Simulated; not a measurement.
# Cd8Pd8, a composed functional: a self-consistent calculation at fixed positions

Program: an electronic-structure code (development build), plane waves with its own PAW datasets. The cell is a slab in vacuum. It was generated, and needn't be a real material.

## Input

Lengths are in Å, energies in eV and positions fractional. Keys for the starting density, mixing and convergence are left out.

```yaml
crystal:
  lattice:
    - [4.650755, 0.0, 0.0]
    - [-1.771236, 3.821112, 0.0]
    - [0.0, 0.0, 30.3519734]
  atoms:
    - { symbol: Cd, position: [0.989794, 0.877023, 0.28004769] }
    - { symbol: Cd, position: [0.305598, 0.505294, 0.33683687] }
    - { symbol: Cd, position: [0.702738, 0.224449, 0.38789829] }
    - { symbol: Cd, position: [0.903333, 0.750214, 0.45806755] }
    - { symbol: Cd, position: [0.202475, 0.423997, 0.50858648] }
    - { symbol: Cd, position: [0.582491, 0.193512, 0.58051029] }
    - { symbol: Cd, position: [0.872747, 0.783277, 0.63475338] }
    - { symbol: Cd, position: [0.087176, 0.398937, 0.69213604] }
    - { symbol: Pd, position: [0.697559, 0.273717, 0.31790715] }
    - { symbol: Pd, position: [0.02258, 0.872547, 0.35745463] }
    - { symbol: Pd, position: [0.261502, 0.430946, 0.43480467] }
    - { symbol: Pd, position: [0.653124, 0.108382, 0.48535317] }
    - { symbol: Pd, position: [0.851302, 0.752811, 0.5306033] }
    - { symbol: Pd, position: [0.104644, 0.315359, 0.59783033] }
    - { symbol: Pd, position: [0.468033, 0.034123, 0.65976268] }
    - { symbol: Pd, position: [0.749863, 0.683853, 0.71995231] }
kpoints:
  mp_grid: { grid: [4, 5, 1], shift: [0.5, 0.0, 0.0] }
magnetization:
  spin_polarized: false
scf:
  occupations: { method: fermi_dirac }
  lower_state_search: "off"
hamiltonian:
  pseudopotentials: { kind: paw }
  xc: { exchange: pbe, correlation: lyp }
efield:
  axis: 3
  dipole_correction: true
basis:
  ecutwfc: 420
```

## Result

- Free energy: -121760.4884 eV per cell, -7610.0305 eV per atom (its zero depends on the PAW datasets)
- Energy extrapolated to zero smearing: -121760.3953 eV per cell
- Valence electrons: 304
- k-points at the start of the run: 10
- Spin: not polarised

Electrons near each atom are the smooth valence density's integral over a sphere (radii in Å: Cd 1.40, Pd 1.40). The spheres may overlap, only waves up to 11 Å⁻¹ are summed, and the values aren't ionic charges.

| Atom | Electrons |
|---|---|
| Cd 1 | 18.92 |
| Cd 2 | 19.15 |
| Cd 3 | 19.35 |
| Cd 4 | 19.44 |
| Cd 5 | 19.37 |
| Cd 6 | 19.21 |
| Cd 7 | 19.19 |
| Cd 8 | 18.93 |
| Pd 9 | 17.89 |
| Pd 10 | 17.70 |
| Pd 11 | 17.57 |
| Pd 12 | 17.68 |
| Pd 13 | 17.76 |
| Pd 14 | 17.69 |
| Pd 15 | 17.41 |
| Pd 16 | 17.21 |

Long-wave Fourier components of the smooth valence density, as its integral over the cell times exp(-iG·r), in electrons:

| h k l | d, Å | Re | Im |
|---|---|---|---|
| 0 0 1 | 30.352 | -204 | -3.01 |
| 0 0 2 | 15.176 | 18.0 | 3.51 |
| 0 0 3 | 10.117 | 64.9 | -0.81 |
| 0 0 4 | 7.588 | -13.9 | -2.49 |
| 0 0 5 | 6.070 | -49.2 | 1.18 |
| 0 0 6 | 5.059 | 41.6 | 7.97 |
| 0 0 7 | 4.336 | -3.77 | -20.7 |
| 1 0 0 | 4.220 | 40.9 | 29.5 |
| 1 0 1 | 4.179 | -28.0 | -23.5 |
| 1 0 -1 | 4.179 | -16.0 | -11.3 |
| 1 0 2 | 4.065 | -4.04 | 0.28 |
| 1 0 -2 | 4.065 | -10.1 | -1.80 |
| 1 0 3 | 3.894 | 8.59 | 5.82 |
| 1 0 -3 | 3.894 | 5.75 | -3.31 |

This state isn't known to be the ground state.
